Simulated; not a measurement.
# Y2Ge2K2S8, BLYP: a self-consistent calculation at fixed positions

Program: an electronic-structure code (development build), plane waves with its own PAW datasets. The cell matches entry 1563693 of the Crystallography Open Database, at 1.008 times its volume per atom.

## Input

Lengths are in Å, energies in eV and positions fractional. Keys for the starting density, mixing and convergence are left out.

```yaml
crystal:
  lattice:
    - [6.445445, 0.0, 0.0]
    - [0.0, 6.659023, 0.0]
    - [-2.67851, 0.0, 8.209459]
  atoms:
    - { symbol: "Y", position: [0.23042, 0.48217, 0.55148] }
    - { symbol: "Y", position: [0.76958, 0.98217, 0.44852] }
    - { symbol: Ge, position: [0.77893, 0.51702, 0.67611] }
    - { symbol: Ge, position: [0.22107, 0.01702, 0.32389] }
    - { symbol: K, position: [0.26569, 0.5009, 0.06317] }
    - { symbol: K, position: [0.73431, 0.0009, 0.93683] }
    - { symbol: S, position: [0.5771, 0.5186, 0.83662] }
    - { symbol: S, position: [0.4229, 0.0186, 0.16338] }
    - { symbol: S, position: [0.0282, 0.75584, 0.7201] }
    - { symbol: S, position: [0.9718, 0.25584, 0.2799] }
    - { symbol: S, position: [0.9861, 0.24658, 0.70269] }
    - { symbol: S, position: [0.0139, 0.74658, 0.29731] }
    - { symbol: S, position: [0.56673, 0.5804, 0.42636] }
    - { symbol: S, position: [0.43327, 0.0804, 0.57364] }
kpoints:
  mp_grid: { grid: [3, 3, 3], shift: [0.0, 0.0, 0.0] }
magnetization:
  spin_polarized: false
scf:
  occupations: { method: methfessel_paxton, width: 0.0814 }
  lower_state_search: "off"
hamiltonian:
  pseudopotentials: { kind: paw }
  xc: blyp
basis:
  ecutwfc: 420
```

## Result

- Free energy: -26690.6754 eV per cell, -1906.4768 eV per atom (its zero depends on the PAW datasets)
- Energy extrapolated to zero smearing: -26690.6754 eV per cell
- Valence electrons: 116
- k-points at the start of the run: 10
- Spin: not polarised

Electrons near each atom are the smooth valence density's integral over a sphere (radii in Å: Y 1.40, Ge 1.40, K 1.40, S 1.32). The spheres may overlap, only waves up to 11 Å⁻¹ are summed, and the values aren't ionic charges.

| Atom | Electrons |
|---|---|
| Y 1 | 8.78 |
| Y 2 | 8.78 |
| Ge 3 | 13.53 |
| Ge 4 | 13.53 |
| K 5 | 7.81 |
| K 6 | 7.81 |
| S 7 | 5.41 |
| S 8 | 5.41 |
| S 9 | 5.43 |
| S 10 | 5.43 |
| S 11 | 5.44 |
| S 12 | 5.44 |
| S 13 | 5.44 |
| S 14 | 5.44 |

Long-wave Fourier components of the smooth valence density, as its integral over the cell times exp(-iG·r), in electrons:

| h k l | d, Å | Re | Im |
|---|---|---|---|
| 0 0 1 | 8.210 | -24.3 | 0.00 |
| 1 0 0 | 6.128 | 6.91 | 0.00 |
| 1 0 -1 | 5.858 | 16.7 | 0.00 |
| 0 1 1 | 5.172 | -0.86 | -24.6 |
| 0 1 -1 | 5.172 | 0.86 | 24.6 |
| 1 1 0 | 4.509 | -3.89 | -1.59 |
| 1 -1 0 | 4.509 | 3.89 | -1.59 |
| 1 1 -1 | 4.398 | 4.77 | 9.79 |
| 1 -1 -1 | 4.398 | -4.77 | 9.79 |
| 1 0 1 | 4.311 | -26.9 | 0.00 |
| 0 0 2 | 4.105 | -6.20 | 0.00 |
| 1 0 -2 | 4.038 | -10.9 | 0.00 |
| 1 1 1 | 3.619 | 1.90 | 7.47 |
| 1 -1 1 | 3.619 | -1.90 | 7.47 |

This state isn't known to be the ground state.
